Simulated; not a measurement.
# Cl4Pt4Mn3, PBE: a self-consistent calculation at fixed positions

Program: an electronic-structure code (development build), plane waves with its own PAW datasets. The cell is a crystal's, with a point defect. It was generated, and needn't be a real material.

## Input

Lengths are in Å, energies in eV and positions fractional. Keys for the starting density, mixing and convergence are left out.

```yaml
crystal:
  lattice:
    - [4.766937, 0.005168, -5.963644]
    - [-2.311583, 3.996275, 0.052323]
    - [4.537756, 0.028527, 5.785757]
  atoms:
    - { symbol: Cl, position: [0.289942, 0.683544, 0.040935] }
    - { symbol: Cl, position: [0.774692, 0.664887, 0.533967] }
    - { symbol: Cl, position: [0.211797, 0.330266, 0.449064] }
    - { symbol: Cl, position: [0.70515, 0.318727, 0.983767] }
    - { symbol: Pt, position: [0.022335, 0.662171, 0.304736] }
    - { symbol: Pt, position: [0.530584, 0.636249, 0.794489] }
    - { symbol: Pt, position: [0.467457, 0.346206, 0.261063] }
    - { symbol: Pt, position: [0.942612, 0.262725, 0.677621] }
    - { symbol: Mn, position: [0.016789, 0.024434, 0.011545], spin: 4.5 }
    - { symbol: Mn, position: [0.547394, 0.048392, 0.495019], spin: -4.5 }
    - { symbol: Mn, position: [0.215939, 0.978448, 0.730437], spin: -4.5 }
kpoints:
  mp_grid: { grid: [3, 5, 3], shift: [0.0, 0.0, 0.0] }
magnetization:
  spin_polarized: true
scf:
  occupations: { method: fermi_dirac }
hamiltonian:
  pseudopotentials: { kind: paw }
  xc: pbe
total_charge: 1
basis:
  ecutwfc: 420
```

## Result

- Free energy: -66111.4361 eV per cell, -6010.1306 eV per atom (its zero depends on the PAW datasets)
- Energy extrapolated to zero smearing: -66111.3375 eV per cell
- Valence electrons: 144
- k-points at the start of the run: 23
- Spin: collinear
- Total spin moment of the cell: about -5.0 μB

Electrons near each atom are the smooth valence density's integral over a sphere (radii in Å: Cl 1.28, Pt 1.40, Mn 1.40). The spheres may overlap, only waves up to 11 Å⁻¹ are summed, and the values aren't ionic charges. The spin moments are the program's own, from other spheres that don't overlap.

| Atom | Electrons | Spin moment, μB |
|---|---|---|
| Cl 1 | 6.08 | 0.00 |
| Cl 2 | 6.27 | -0.04 |
| Cl 3 | 6.11 | -0.06 |
| Cl 4 | 6.08 | 0.02 |
| Pt 5 | 16.68 | -0.04 |
| Pt 6 | 16.63 | -0.16 |
| Pt 7 | 16.81 | -0.14 |
| Pt 8 | 16.78 | -0.11 |
| Mn 9 | 13.61 | 4.38 |
| Mn 10 | 13.82 | -4.16 |
| Mn 11 | 13.73 | -4.28 |

Long-wave Fourier components of the smooth valence density, as its integral over the cell times exp(-iG·r), in electrons:

| h k l | d, Å | Re | Im |
|---|---|---|---|
| 1 0 0 | 6.750 | 2.03 | -7.46 |
| 0 0 1 | 6.554 | -10.6 | 9.26 |
| 1 0 -1 | 5.871 | 10.6 | -5.75 |
| 1 -1 0 | 4.330 | 6.91 | -10.7 |
| 0 1 -1 | 4.263 | 0.89 | -8.91 |
| 1 0 1 | 4.034 | 2.11 | -2.76 |
| 1 -1 1 | 4.008 | -6.11 | 7.04 |
| 0 1 0 | 4.005 | 1.72 | -6.72 |
| 2 0 -1 | 3.566 | -5.53 | 14.2 |
| 1 0 -2 | 3.479 | 1.15 | 24.2 |
| 2 0 0 | 3.375 | 38.3 | -9.08 |
| 2 -1 0 | 3.366 | -14.7 | -5.11 |
| 1 -1 -1 | 3.315 | 37.0 | -1.07 |
| 1 1 -1 | 3.302 | -17.1 | -21.1 |

This state isn't known to be the ground state.
